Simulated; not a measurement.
# La3Mg3Au3, PBE: a self-consistent calculation at fixed positions

Program: an electronic-structure code (development build), plane waves with its own PAW datasets. The cell is strained, with displaced atoms. It was generated, and needn't be a real material.

## Input

Lengths are in Å, energies in eV and positions fractional. Keys for the starting density, mixing and convergence are left out.

```yaml
crystal:
  lattice:
    - [7.762201, -0.317271, 0.043248]
    - [-4.155865, 6.775743, -0.028044]
    - [0.023598, -0.004045, 4.270218]
  atoms:
    - { symbol: La, position: [0.611611, 0.008044, 0.984705] }
    - { symbol: La, position: [0.417712, 0.41274, 0.976414] }
    - { symbol: La, position: [0.987503, 0.599216, 0.00063] }
    - { symbol: Mg, position: [0.242239, 0.015413, 0.478878] }
    - { symbol: Mg, position: [0.74617, 0.765916, 0.53988] }
    - { symbol: Mg, position: [0.024233, 0.251088, 0.521169] }
    - { symbol: Au, position: [0.348191, 0.675653, 0.507068] }
    - { symbol: Au, position: [0.667381, 0.342025, 0.482537] }
    - { symbol: Au, position: [0.98289, 0.994169, 0.036288] }
kpoints:
  mp_grid: { grid: [3, 3, 4], shift: [0.5, 0.0, 0.5] }
magnetization:
  spin_polarized: false
scf:
  occupations: { method: fermi_dirac, width: 0.0145 }
  lower_state_search: "off"
hamiltonian:
  pseudopotentials: { kind: paw }
  xc: pbe
basis:
  ecutwfc: 420
```

## Result

- Free energy: -63974.9854 eV per cell, -7108.3317 eV per atom (its zero depends on the PAW datasets)
- Energy extrapolated to zero smearing: -63974.9824 eV per cell
- Valence electrons: 120
- k-points at the start of the run: 18
- Spin: not polarised

Electrons near each atom are the smooth valence density's integral over a sphere (radii in Å: La 1.40, Mg 1.40, Au 1.40). The spheres may overlap, only waves up to 11 Å⁻¹ are summed, and the values aren't ionic charges.

| Atom | Electrons |
|---|---|
| La 1 | 8.25 |
| La 2 | 8.25 |
| La 3 | 8.23 |
| Mg 4 | 9.00 |
| Mg 5 | 9.12 |
| Mg 6 | 9.02 |
| Au 7 | 17.90 |
| Au 8 | 17.93 |
| Au 9 | 17.98 |

Long-wave Fourier components of the smooth valence density, as its integral over the cell times exp(-iG·r), in electrons:

| h k l | d, Å | Re | Im |
|---|---|---|---|
| 1 -1 0 | 6.932 | 8.13 | 1.63 |
| 0 1 0 | 6.600 | 4.19 | 0.77 |
| 1 0 0 | 6.451 | 2.37 | 3.32 |
| 0 0 1 | 4.270 | -20.2 | -0.77 |
| 1 -2 0 | 3.968 | 30.2 | 0.13 |
| 2 -1 0 | 3.871 | 27.4 | 2.87 |
| 1 1 0 | 3.697 | 25.5 | -4.49 |
| 1 -1 1 | 3.653 | 8.92 | -0.72 |
| 1 -1 -1 | 3.619 | 17.3 | 0.04 |
| 0 1 -1 | 3.587 | 17.0 | 4.21 |
| 0 1 1 | 3.583 | 12.6 | -2.79 |
| 1 0 1 | 3.575 | 15.9 | 0.47 |
| 1 0 -1 | 3.547 | 17.0 | 6.04 |
| 2 -2 0 | 3.466 | -2.08 | 3.32 |

This state isn't known to be the ground state.
